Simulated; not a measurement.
# Al4Th2, a composed functional: a self-consistent calculation at fixed positions

Program: an electronic-structure code (development build), plane waves with its own PAW datasets. The cell is strained, with displaced atoms. It was generated, and needn't be a real material.

## Input

Lengths are in Å, energies in eV and positions fractional. Keys for the starting density, mixing and convergence are left out.

```yaml
crystal:
  lattice:
    - [4.412621, 0.023632, -0.030035]
    - [-2.214332, 3.970257, 4.317694]
    - [2.157356, -3.842306, 4.170833]
  atoms:
    - { symbol: Al, position: [0.3119, 0.069532, 0.42531] }
    - { symbol: Al, position: [0.345791, 0.621024, 0.881089] }
    - { symbol: Al, position: [0.67764, 0.459182, 0.143647] }
    - { symbol: Al, position: [0.695872, 0.924574, 0.556808] }
    - { symbol: Th, position: [0.988326, 0.984061, 0.014832] }
    - { symbol: Th, position: [0.018292, 0.526435, 0.502901] }
kpoints:
  mp_grid: { grid: [3, 2, 2], shift: [0, 0, 0] }
magnetization:
  spin_polarized: false
scf:
  occupations: { method: fermi_dirac }
hamiltonian:
  pseudopotentials: { kind: paw }
  xc: { exchange: pbe, correlation: pbe, exx: { coeff: 0.051 } }
basis:
  ecutwfc: 420
```

## Result

The hybrid ran on the mesh above. Its free energy and density were then corrected to a 5×3×3 mesh, by adding the change that a PBE run showed between the two meshes.

- Free energy: -28618.9969 eV per cell, -4769.8328 eV per atom (its zero depends on the PAW datasets)
- Valence electrons: 36
- k-points at the start of the run: 8
- Spin: not polarised

Electrons near each atom are the smooth valence density's integral over a sphere (radii in Å: Al 1.40, Th 1.40). The spheres may overlap, only waves up to 11 Å⁻¹ are summed, and the values aren't ionic charges.

| Atom | Electrons |
|---|---|
| Al 1 | 2.24 |
| Al 2 | 2.18 |
| Al 3 | 2.12 |
| Al 4 | 2.33 |
| Th 5 | 8.45 |
| Th 6 | 8.48 |

Long-wave Fourier components of the smooth valence density, as the integral over the cell of the density times exp(-iG·r), in electrons:

| h k l | d, Å | Re | Im |
|---|---|---|---|
| 0 1 0 | 5.844 | 0.29 | 3.30 |
| 0 0 1 | 5.671 | -0.99 | -1.06 |
| 0 1 1 | 4.242 | 7.75 | -0.51 |
| 1 -1 0 | 3.937 | 0.25 | -0.46 |
| 0 1 -1 | 3.917 | 9.43 | 0.44 |
| 1 0 1 | 3.893 | 0.61 | 0.55 |
| 1 0 0 | 3.862 | 9.47 | -0.14 |
| 1 -1 1 | 3.826 | 8.51 | -0.69 |
| 0 2 0 | 2.922 | 7.67 | -0.65 |
| 1 -2 0 | 2.880 | 7.40 | 0.45 |
| 1 1 1 | 2.860 | 6.85 | -0.75 |
| 1 -1 -1 | 2.852 | 7.35 | 0.57 |
| 0 0 2 | 2.836 | 6.83 | -0.63 |
| 1 0 2 | 2.805 | 7.19 | -0.94 |

This state isn't known to be the ground state.
